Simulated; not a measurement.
# Ba2Ge12, PBE: a self-consistent calculation at fixed positions

Program: an electronic-structure code (development build), plane waves with its own PAW datasets. The cell matches entry 4341768 of the Crystallography Open Database, at 1.009 times its volume per atom.

## Input

Lengths are in Å, energies in eV and positions fractional. Keys for the starting density, mixing and convergence are left out.

```yaml
crystal:
  lattice:
    - [4.782776, 0.0, 0.0]
    - [2.391388, -5.404066, 0.0]
    - [0.0, 0.0, -12.420777]
  atoms:
    - { symbol: Ba, position: [0.2696, 0.4608, 0.75] }
    - { symbol: Ba, position: [0.7304, 0.5392, 0.25] }
    - { symbol: Ge, position: [0.249, 0.502, 0.4643] }
    - { symbol: Ge, position: [0.751, 0.498, 0.9643] }
    - { symbol: Ge, position: [0.751, 0.498, 0.5357] }
    - { symbol: Ge, position: [0.249, 0.502, 0.0357] }
    - { symbol: Ge, position: [0.446, 0.108, 0.356] }
    - { symbol: Ge, position: [0.554, 0.892, 0.856] }
    - { symbol: Ge, position: [0.554, 0.892, 0.644] }
    - { symbol: Ge, position: [0.446, 0.108, 0.144] }
    - { symbol: Ge, position: [0.0234, 0.9532, 0.402] }
    - { symbol: Ge, position: [0.9766, 0.0468, 0.902] }
    - { symbol: Ge, position: [0.9766, 0.0468, 0.598] }
    - { symbol: Ge, position: [0.0234, 0.9532, 0.098] }
kpoints:
  mp_grid: { grid: [4, 4, 2], shift: [0.0, 0.0, 0.5] }
magnetization:
  spin_polarized: false
scf:
  occupations: { method: fermi_dirac, width: 0.0287 }
  lower_state_search: "off"
hamiltonian:
  pseudopotentials: { kind: paw }
  xc: pbe
basis:
  ecutwfc: 420
```

## Result

- Free energy: -63441.1791 eV per cell, -4531.5128 eV per atom (its zero depends on the PAW datasets)
- Energy extrapolated to zero smearing: -63441.1683 eV per cell
- Valence electrons: 188
- k-points at the start of the run: 7
- Spin: not polarised

Electrons near each atom are the smooth valence density's integral over a sphere (radii in Å: Ba 1.40, Ge 1.40). The spheres may overlap, only waves up to 11 Å⁻¹ are summed, and the values aren't ionic charges.

| Atom | Electrons |
|---|---|
| Ba 1 | 7.41 |
| Ba 2 | 7.41 |
| Ge 3 | 13.04 |
| Ge 4 | 13.04 |
| Ge 5 | 13.04 |
| Ge 6 | 13.04 |
| Ge 7 | 12.99 |
| Ge 8 | 12.99 |
| Ge 9 | 12.99 |
| Ge 10 | 12.99 |
| Ge 11 | 13.00 |
| Ge 12 | 13.00 |
| Ge 13 | 13.00 |
| Ge 14 | 13.00 |

Long-wave Fourier components of the smooth valence density, as its integral over the cell times exp(-iG·r), in electrons:

| h k l | d, Å | Re | Im |
|---|---|---|---|
| 0 0 2 | 6.210 | 35.5 | 0.00 |
| 0 1 0 | 5.404 | 22.9 | 0.00 |
| 0 1 1 | 4.955 | -12.3 | 0.00 |
| 0 1 -1 | 4.955 | 12.3 | 0.00 |
| 1 0 0 | 4.374 | 0.96 | 0.00 |
| 1 1 0 | 4.374 | 0.96 | 0.00 |
| 1 0 1 | 4.125 | -14.9 | 0.00 |
| 1 0 -1 | 4.125 | 14.9 | 0.00 |
| 1 1 1 | 4.125 | 14.9 | 0.00 |
| 1 1 -1 | 4.125 | -14.9 | 0.00 |
| 0 1 2 | 4.077 | -24.2 | 0.00 |
| 0 1 -2 | 4.077 | -24.2 | 0.00 |
| 1 0 2 | 3.576 | 24.7 | 0.00 |
| 1 0 -2 | 3.576 | 24.7 | 0.00 |

This state isn't known to be the ground state.
